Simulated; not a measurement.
# OBr2, r2SCAN: a self-consistent calculation at fixed positions

Program: an electronic-structure code (development build), plane waves with its own PAW datasets. The system is an isolated atom, molecule or cluster in a periodic box.

## Input

Lengths are in Å, energies in eV and positions fractional. Keys for the starting density, mixing and convergence are left out.

```yaml
crystal:
  lattice:
    - [8.359011, 0.0, 0.0]
    - [0.0, 10.278647, 0.0]
    - [0.0, 0.0, 8.264624]
  atoms:
    - { symbol: O, position: [0.504708923, 0.500794204, 0.501318649] }
    - { symbol: Br, position: [0.569696047, 0.349940539, 0.564781706] }
    - { symbol: Br, position: [0.430303953, 0.650059461, 0.435218294] }
kpoints:
  mp_grid: { grid: [1, 1, 1], shift: [0.0, 0.0, 0.0] }
magnetization:
  spin_polarized: false
scf:
  occupations: { method: fermi_dirac }
  lower_state_search: "off"
hamiltonian:
  pseudopotentials: { kind: paw }
  xc: r2scan
basis:
  ecutwfc: 500
```

## Result

- Free energy: -6148.2218 eV per cell, -2049.4073 eV per atom (its zero depends on the PAW datasets)
- Energy extrapolated to zero smearing: -6148.1798 eV per cell
- Valence electrons: 20
- k-points at the start of the run: 1
- Spin: not polarised

Electrons near each atom are the smooth valence density's integral over a sphere (radii in Å: O 0.95, Br 1.40). The spheres may overlap, only waves up to 11 Å⁻¹ are summed, and the values aren't ionic charges.

| Atom | Electrons |
|---|---|
| O 1 | 5.88 |
| Br 2 | 6.38 |
| Br 3 | 6.32 |

Long-wave Fourier components of the smooth valence density, as its integral over the cell times exp(-iG·r), in electrons:

| h k l | d, Å | Re | Im |
|---|---|---|---|
| 0 1 0 | 10.279 | -13.5 | 0.03 |
| 1 0 0 | 8.359 | -16.9 | 0.18 |
| 0 0 1 | 8.265 | -17.1 | 0.05 |
| 1 1 0 | 6.485 | 15.5 | -0.20 |
| 1 -1 0 | 6.485 | 7.89 | -0.15 |
| 0 1 1 | 6.441 | 15.4 | -0.07 |
| 0 1 -1 | 6.441 | 8.22 | 0.02 |
| 1 0 1 | 5.877 | 12.8 | -0.22 |
| 1 0 -1 | 5.877 | 16.3 | -0.12 |
| 0 2 0 | 5.139 | 2.26 | -0.07 |
| 1 1 1 | 5.102 | -15.2 | 0.23 |
| 1 1 -1 | 5.102 | -11.6 | 0.15 |
| 1 -1 1 | 5.102 | -3.26 | 0.20 |
| 1 -1 -1 | 5.102 | -11.1 | 0.10 |

This state isn't known to be the ground state.
